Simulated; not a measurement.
# Cd2Au2Se4K2, r2SCAN: a self-consistent calculation at fixed positions

Program: an electronic-structure code (development build), plane waves with its own PAW datasets. The cell is a known structure type with other elements put in, then strained and with its atoms displaced. It was generated, and needn't be a real material.

## Input

Lengths are in Å, energies in eV and positions fractional. Keys for the starting density, mixing and convergence are left out.

```yaml
crystal:
  lattice:
    - [6.491818, -0.088111, 0.042265]
    - [3.339965, -6.742196, 0.014882]
    - [-0.038757, -0.005369, -6.202864]
  atoms:
    - { symbol: Cd, position: [0.742507, 0.010473, 0.503183] }
    - { symbol: Cd, position: [0.280196, 0.971967, 0.492845] }
    - { symbol: Au, position: [0.481355, 0.963545, 0.008744] }
    - { symbol: Au, position: [0.973231, 0.012283, 0.998851] }
    - { symbol: Se, position: [0.612687, 0.824639, 0.718056] }
    - { symbol: Se, position: [0.882962, 0.207262, 0.716738] }
    - { symbol: Se, position: [0.392795, 0.210799, 0.343641] }
    - { symbol: Se, position: [0.124827, 0.765302, 0.29404] }
    - { symbol: K, position: [0.200607, 0.508802, 0.789178] }
    - { symbol: K, position: [0.723393, 0.487872, 0.174004] }
kpoints:
  mp_grid: { grid: [3, 3, 3], shift: [0.0, 0.5, 0.5] }
magnetization:
  spin_polarized: false
scf:
  occupations: { method: methfessel_paxton, width: 0.0696 }
  lower_state_search: "off"
hamiltonian:
  pseudopotentials: { kind: paw }
  xc: r2scan
basis:
  ecutwfc: 500
```

## Result

- Free energy: -67864.4365 eV per cell, -6786.4437 eV per atom (its zero depends on the PAW datasets)
- Energy extrapolated to zero smearing: -67864.4365 eV per cell
- Valence electrons: 160
- k-points at the start of the run: 14
- Spin: not polarised

Electrons near each atom are the smooth valence density's integral over a sphere (radii in Å: Cd 1.40, Au 1.40, Se 1.40, K 1.40). The spheres may overlap, only waves up to 11 Å⁻¹ are summed, and the values aren't ionic charges.

| Atom | Electrons |
|---|---|
| Cd 1 | 19.20 |
| Cd 2 | 19.04 |
| Au 3 | 18.21 |
| Au 4 | 18.12 |
| Se 5 | 15.95 |
| Se 6 | 15.50 |
| Se 7 | 15.35 |
| Se 8 | 15.19 |
| K 9 | 7.79 |
| K 10 | 7.80 |

Long-wave Fourier components of the smooth valence density, as its integral over the cell times exp(-iG·r), in electrons:

| h k l | d, Å | Re | Im |
|---|---|---|---|
| 0 1 0 | 6.696 | 70.1 | 3.67 |
| 0 0 1 | 6.202 | -14.9 | 1.76 |
| 1 1 0 | 5.904 | -0.56 | 0.49 |
| 1 0 0 | 5.778 | -4.56 | 1.25 |
| 0 1 1 | 4.555 | -8.86 | 8.01 |
| 0 1 -1 | 4.546 | -13.9 | 0.43 |
| 1 1 -1 | 4.300 | -9.46 | -5.12 |
| 1 0 -1 | 4.254 | 29.2 | 2.22 |
| 1 1 1 | 4.254 | 17.9 | -13.4 |
| 1 0 1 | 4.202 | -15.5 | 8.68 |
| 1 2 0 | 3.726 | -1.28 | -9.83 |
| 1 -1 0 | 3.631 | -14.2 | 7.56 |
| 0 2 0 | 3.348 | 24.0 | 7.10 |
| 2 1 0 | 3.245 | 49.8 | 13.8 |

This state isn't known to be the ground state.
